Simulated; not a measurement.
# Cu3N, a composed functional: a self-consistent calculation at fixed positions

Program: an electronic-structure code (development build), plane waves with its own PAW datasets. The cell matches entry 1010167 of the Crystallography Open Database, at 0.993 times its volume per atom.

## Input

Lengths are in Å, energies in eV and positions fractional. Keys for the starting density, mixing and convergence are left out.

```yaml
crystal:
  lattice:
    - [3.79786568, 0.0, 0.0]
    - [0.0, 3.79786568, 0.0]
    - [0.0, 0.0, 3.79786568]
  atoms:
    - { symbol: Cu, position: [0.5, 0.0, 0.0], spin: 1.0 }
    - { symbol: Cu, position: [0.0, 0.5, 0.0], spin: 1.0 }
    - { symbol: Cu, position: [0.0, 0.0, 0.5], spin: 1.0 }
    - { symbol: "N", position: [0.0, 0.0, 0.0] }
kpoints:
  mp_grid: { grid: [3, 3, 3], shift: [0, 0, 0] }
magnetization:
  spin_polarized: true
scf:
  occupations: { method: fermi_dirac }
hamiltonian:
  pseudopotentials: { kind: paw }
  xc: { exchange: pbe, correlation: pbe, exx: { coeff: 0.338 } }
basis:
  ecutwfc: 420
```

## Result

The hybrid ran on the mesh above. Its free energy and density were then corrected to a 5×5×5 mesh, by adding the change that a PBE run showed between the two meshes.

- Free energy: -20255.2849 eV per cell, -5063.8212 eV per atom (its zero depends on the PAW datasets)
- Valence electrons: 62
- k-points at the start of the run: 4
- Spin: collinear, with every site's spin moment under 0.01 μB

Electrons near each atom are the smooth valence density's integral over a sphere (radii in Å: Cu 1.40, N 1.02). The spheres may overlap, only waves up to 11 Å⁻¹ are summed, and the values aren't ionic charges.

| Atom | Electrons |
|---|---|
| Cu 1 | 19.16 |
| Cu 2 | 19.16 |
| Cu 3 | 19.16 |
| N 4 | 5.14 |

Long-wave Fourier components of the smooth valence density, as its integral over the cell times exp(-iG·r), in electrons:

| h k l | d, Å | Re | Im |
|---|---|---|---|
| 0 0 1 | 3.798 | 19.9 | 0.00 |
| 0 1 0 | 3.798 | 19.9 | 0.00 |
| 1 0 0 | 3.798 | 19.9 | 0.00 |
| 0 1 1 | 2.686 | -10.8 | 0.00 |
| 0 1 -1 | 2.686 | -10.8 | 0.00 |
| 1 0 1 | 2.686 | -10.8 | 0.00 |
| 1 0 -1 | 2.686 | -10.8 | 0.00 |
| 1 1 0 | 2.686 | -10.8 | 0.00 |
| 1 -1 0 | 2.686 | -10.8 | 0.00 |
| 1 1 1 | 2.193 | -34.4 | 0.00 |
| 1 1 -1 | 2.193 | -34.4 | 0.00 |
| 1 -1 1 | 2.193 | -34.4 | 0.00 |
| 1 -1 -1 | 2.193 | -34.4 | 0.00 |
| 0 0 2 | 1.899 | 34.8 | 0.00 |

This state isn't known to be the ground state.
